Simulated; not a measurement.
# La2Si4Al2, a composed functional: a self-consistent calculation at fixed positions

Program: an electronic-structure code (development build), plane waves with its own PAW datasets. The cell is a known structure type with other elements put in, at an estimated volume, with no exact symmetry. It was generated, and needn't be a real material.

## Input

Lengths are in Å, energies in eV and positions fractional. Keys for the starting density, mixing and convergence are left out.

```yaml
crystal:
  lattice:
    - [2.0898206, 3.63010315, -0.01761869]
    - [-2.08134337, 3.62520868, -0.03204941]
    - [0.03933534, -0.07816239, 11.38212459]
  atoms:
    - { symbol: La, position: [0.956553, 0.04624, 0.187315] }
    - { symbol: La, position: [0.020755, 0.004133, 0.814605] }
    - { symbol: Si, position: [0.326401, 0.345232, 0.986218] }
    - { symbol: Si, position: [0.657203, 0.694551, 0.00717] }
    - { symbol: Si, position: [0.318604, 0.351863, 0.350565] }
    - { symbol: Si, position: [0.68359, 0.645582, 0.626573] }
    - { symbol: Al, position: [0.341378, 0.354383, 0.588175] }
    - { symbol: Al, position: [0.694174, 0.643402, 0.414783] }
kpoints:
  mp_grid: { grid: [5, 5, 2], shift: [0.0, 0.5, 0.0] }
magnetization:
  spin_polarized: false
scf:
  occupations: { method: cold, width: 0.1333 }
  lower_state_search: "off"
hamiltonian:
  pseudopotentials: { kind: paw }
  xc:
    exchange: { pbe: { weight: 1.0, kappa: 0.584, mu: 0.2177 } }
    correlation: pbesol
basis:
  ecutwfc: 420
```

## Result

- Free energy: -16126.0471 eV per cell, -2015.7559 eV per atom (its zero depends on the PAW datasets)
- Energy extrapolated to zero smearing: -16126.0469 eV per cell
- Valence electrons: 44
- k-points at the start of the run: 26
- Spin: not polarised

Electrons near each atom are the smooth valence density's integral over a sphere (radii in Å: La 1.40, Si 1.40, Al 1.40). The spheres may overlap, only waves up to 11 Å⁻¹ are summed, and the values aren't ionic charges.

| Atom | Electrons |
|---|---|
| La 1 | 8.27 |
| La 2 | 8.26 |
| Si 3 | 3.51 |
| Si 4 | 3.50 |
| Si 5 | 3.51 |
| Si 6 | 3.60 |
| Al 7 | 2.22 |
| Al 8 | 2.24 |

Long-wave Fourier components of the smooth valence density, as the integral over the cell of the density times exp(-iG·r), in electrons:

| h k l | d, Å | Re | Im |
|---|---|---|---|
| 0 0 1 | 11.381 | 5.89 | -0.21 |
| 0 0 2 | 5.691 | -4.66 | 0.21 |
| 0 0 3 | 3.794 | -3.65 | 1.14 |
| 1 1 0 | 3.627 | 6.19 | -0.73 |
| 1 0 0 | 3.620 | 6.33 | 0.76 |
| 0 1 0 | 3.612 | 5.50 | -1.49 |
| 1 1 -1 | 3.470 | 1.94 | -0.15 |
| 0 1 -1 | 3.456 | 6.88 | -0.74 |
| 1 0 -1 | 3.450 | 3.09 | -0.13 |
| 1 0 1 | 3.449 | 4.24 | -0.01 |
| 1 1 1 | 3.442 | 5.57 | -0.06 |
| 0 1 1 | 3.430 | 2.24 | -0.39 |
| 1 1 -2 | 3.078 | -5.97 | 0.33 |
| 0 1 -2 | 3.068 | -7.41 | 1.20 |

This state isn't known to be the ground state.
